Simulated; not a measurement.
# Ce2OsBr6, PBE: a self-consistent calculation at fixed positions

Program: an electronic-structure code (development build), plane waves with its own PAW datasets. The cell is a known structure type with other elements put in, then strained and with its atoms displaced. It was generated, and needn't be a real material.

## Input

Lengths are in Å, energies in eV and positions fractional. Keys for the starting density, mixing and convergence are left out.

```yaml
crystal:
  lattice:
    - [0.050108, 5.212291, 4.978725]
    - [4.821821, 0.124363, 4.90447]
    - [4.949517, 5.265732, -0.003333]
  atoms:
    - { symbol: Ce, position: [0.2572, 0.266027, 0.22717] }
    - { symbol: Ce, position: [0.762133, 0.741643, 0.762057] }
    - { symbol: Os, position: [0.987437, 0.995825, 0.004562] }
    - { symbol: Br, position: [0.752926, 0.242731, 0.255369] }
    - { symbol: Br, position: [0.234046, 0.759513, 0.241877] }
    - { symbol: Br, position: [0.23692, 0.756343, 0.754086] }
    - { symbol: Br, position: [0.748984, 0.239884, 0.753923] }
    - { symbol: Br, position: [0.242651, 0.252387, 0.756283] }
    - { symbol: Br, position: [0.752208, 0.763851, 0.252226] }
kpoints:
  mp_grid: { grid: [3, 3, 3], shift: [0.0, 0.0, 0.5] }
magnetization:
  spin_polarized: false
scf:
  occupations: { method: fermi_dirac }
  lower_state_search: "off"
hamiltonian:
  pseudopotentials: { kind: paw }
  xc: pbe
basis:
  ecutwfc: 420
```

## Result

- Free energy: -41240.9117 eV per cell, -4582.3235 eV per atom (its zero depends on the PAW datasets)
- Energy extrapolated to zero smearing: -41240.4399 eV per cell
- Valence electrons: 82
- k-points at the start of the run: 14
- Spin: not polarised

Electrons near each atom are the smooth valence density's integral over a sphere (radii in Å: Ce 1.40, Os 1.40, Br 1.40). The spheres may overlap, only waves up to 11 Å⁻¹ are summed, and the values aren't ionic charges.

| Atom | Electrons |
|---|---|
| Ce 1 | 9.25 |
| Ce 2 | 9.25 |
| Os 3 | 15.21 |
| Br 4 | 6.20 |
| Br 5 | 6.15 |
| Br 6 | 6.23 |
| Br 7 | 6.14 |
| Br 8 | 6.15 |
| Br 9 | 6.29 |

Long-wave Fourier components of the smooth valence density, as its integral over the cell times exp(-iG·r), in electrons:

| h k l | d, Å | Re | Im |
|---|---|---|---|
| 0 0 1 | 5.832 | 16.1 | -0.31 |
| 1 1 1 | 5.821 | 13.4 | 1.05 |
| 1 0 0 | 5.749 | 15.2 | 1.10 |
| 0 1 0 | 5.635 | 13.6 | 0.35 |
| 1 0 1 | 5.174 | 7.20 | 0.33 |
| 1 1 0 | 4.942 | 6.99 | 4.00 |
| 0 1 1 | 4.858 | 6.95 | -0.55 |
| 1 1 2 | 3.606 | 14.9 | -0.77 |
| 2 1 1 | 3.600 | 14.9 | 0.01 |
| 0 1 -1 | 3.548 | 14.7 | 0.39 |
| 1 0 -1 | 3.493 | 14.4 | -0.47 |
| 1 -1 0 | 3.480 | 14.6 | 0.03 |
| 1 2 1 | 3.437 | 14.3 | 1.46 |
| 2 1 2 | 3.127 | 10.6 | 0.93 |

This state isn't known to be the ground state.
